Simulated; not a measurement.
# Cu2F2Au, revPBE: a self-consistent calculation at fixed positions

Program: an electronic-structure code (development build), plane waves with its own PAW datasets. The cell is a crystal's, with a point defect. It was generated, and needn't be a real material.

## Input

Lengths are in Å, energies in eV and positions fractional. Keys for the starting density, mixing and convergence are left out.

```yaml
crystal:
  lattice:
    - [-2.380182, 0.016883, 2.372731]
    - [2.380693, -0.001714, 2.373242]
    - [-0.018597, 4.685982, 0.01517]
  atoms:
    - { symbol: Cu, position: [0.99923, 0.010584, 0.995584] }
    - { symbol: Cu, position: [0.477312, 0.532566, 0.501278] }
    - { symbol: F, position: [0.06144, 0.486383, 0.261082] }
    - { symbol: F, position: [0.476721, 0.003092, 0.740031] }
    - { symbol: Au, position: [0.513081, 0.478105, 0.02133] }
kpoints:
  mp_grid: { grid: [5, 5, 4], shift: [0.0, 0.0, 0.5] }
magnetization:
  spin_polarized: false
scf:
  occupations: { method: fermi_dirac }
  lower_state_search: "off"
hamiltonian:
  pseudopotentials: { kind: paw }
  xc: revpbe
basis:
  ecutwfc: 420
```

## Result

- Free energy: -28025.7814 eV per cell, -5605.1563 eV per atom (its zero depends on the PAW datasets)
- Energy extrapolated to zero smearing: -28025.7549 eV per cell
- Valence electrons: 71
- k-points at the start of the run: 50
- Spin: not polarised

Electrons near each atom are the smooth valence density's integral over a sphere (radii in Å: Cu 1.40, F 0.96, Au 1.40). The spheres may overlap, only waves up to 11 Å⁻¹ are summed, and the values aren't ionic charges.

| Atom | Electrons |
|---|---|
| Cu 1 | 19.44 |
| Cu 2 | 19.42 |
| F 3 | 6.97 |
| F 4 | 6.87 |
| Au 5 | 18.88 |

Long-wave Fourier components of the smooth valence density, as its integral over the cell times exp(-iG·r), in electrons:

| h k l | d, Å | Re | Im |
|---|---|---|---|
| 0 0 1 | 4.686 | 14.5 | -1.44 |
| 0 1 0 | 3.361 | -12.4 | -0.26 |
| 1 0 0 | 3.361 | -13.0 | -3.91 |
| 1 0 1 | 2.744 | 16.2 | -4.81 |
| 0 1 -1 | 2.733 | 17.6 | -17.0 |
| 0 1 1 | 2.730 | 16.6 | 6.60 |
| 1 0 -1 | 2.718 | 18.1 | 11.1 |
| 1 -1 0 | 2.380 | 25.3 | 4.67 |
| 1 1 0 | 2.373 | 25.9 | -0.35 |
| 0 0 2 | 2.343 | 25.2 | -1.79 |
| 1 -1 1 | 2.129 | 11.1 | -6.05 |
| 1 1 1 | 2.123 | 10.1 | -0.41 |
| 1 -1 -1 | 2.115 | 6.45 | -3.98 |
| 1 1 -1 | 2.111 | 6.39 | 1.15 |

This state isn't known to be the ground state.
